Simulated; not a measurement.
# Bi2Au4, r2SCAN: a self-consistent calculation at fixed positions

Program: an electronic-structure code (development build), plane waves with its own PAW datasets. The cell is strained, with displaced atoms. It was generated, and needn't be a real material.

## Input

Lengths are in Å, energies in eV and positions fractional. Keys for the starting density, mixing and convergence are left out.

```yaml
crystal:
  lattice:
    - [-0.00649, 3.891484, 3.89035]
    - [3.875791, 0.029987, 3.853873]
    - [3.900235, 3.879451, 0.005543]
  atoms:
    - { symbol: Bi, position: [0.000165, 0.069123, 0.981354] }
    - { symbol: Bi, position: [0.232414, 0.239244, 0.317613] }
    - { symbol: Au, position: [0.635044, 0.605623, 0.636302] }
    - { symbol: Au, position: [0.124847, 0.678472, 0.501403] }
    - { symbol: Au, position: [0.641012, 0.598099, 0.119596] }
    - { symbol: Au, position: [0.629011, 0.181658, 0.591801] }
kpoints:
  mp_grid: { grid: [4, 4, 4], shift: [0.0, 0.5, 0.5] }
magnetization:
  spin_polarized: false
scf:
  occupations: { method: fermi_dirac }
  lower_state_search: "off"
hamiltonian:
  pseudopotentials: { kind: paw }
  xc: r2scan
basis:
  ecutwfc: 500
```

## Result

- Free energy: -77473.2983 eV per cell, -12912.2164 eV per atom (its zero depends on the PAW datasets)
- Energy extrapolated to zero smearing: -77473.2711 eV per cell
- Valence electrons: 106
- k-points at the start of the run: 32
- Spin: not polarised

Electrons near each atom are the smooth valence density's integral over a sphere (radii in Å: Bi 1.40, Au 1.40). The spheres may overlap, only waves up to 11 Å⁻¹ are summed, and the values aren't ionic charges.

| Atom | Electrons |
|---|---|
| Bi 1 | 12.90 |
| Bi 2 | 12.89 |
| Au 3 | 18.14 |
| Au 4 | 18.18 |
| Au 5 | 18.18 |
| Au 6 | 18.20 |

Long-wave Fourier components of the smooth valence density, as its integral over the cell times exp(-iG·r), in electrons:

| h k l | d, Å | Re | Im |
|---|---|---|---|
| 1 0 0 | 4.498 | -7.22 | 12.5 |
| 1 1 1 | 4.488 | -3.21 | -16.9 |
| 0 0 1 | 4.479 | -20.3 | 0.87 |
| 0 1 0 | 4.442 | -13.9 | 2.52 |
| 0 1 1 | 3.891 | 6.09 | 1.30 |
| 1 0 1 | 3.870 | -7.83 | 0.46 |
| 1 1 0 | 3.869 | 10.9 | -7.64 |
| 1 0 -1 | 2.755 | 16.1 | 9.40 |
| 2 1 1 | 2.751 | 14.7 | -9.12 |
| 1 1 2 | 2.751 | 5.52 | 4.15 |
| 1 -1 0 | 2.738 | 14.1 | -8.67 |
| 1 2 1 | 2.733 | 13.2 | 2.23 |
| 0 1 -1 | 2.721 | 7.72 | -3.64 |
| 0 1 2 | 2.350 | 11.1 | 18.3 |

This state isn't known to be the ground state.
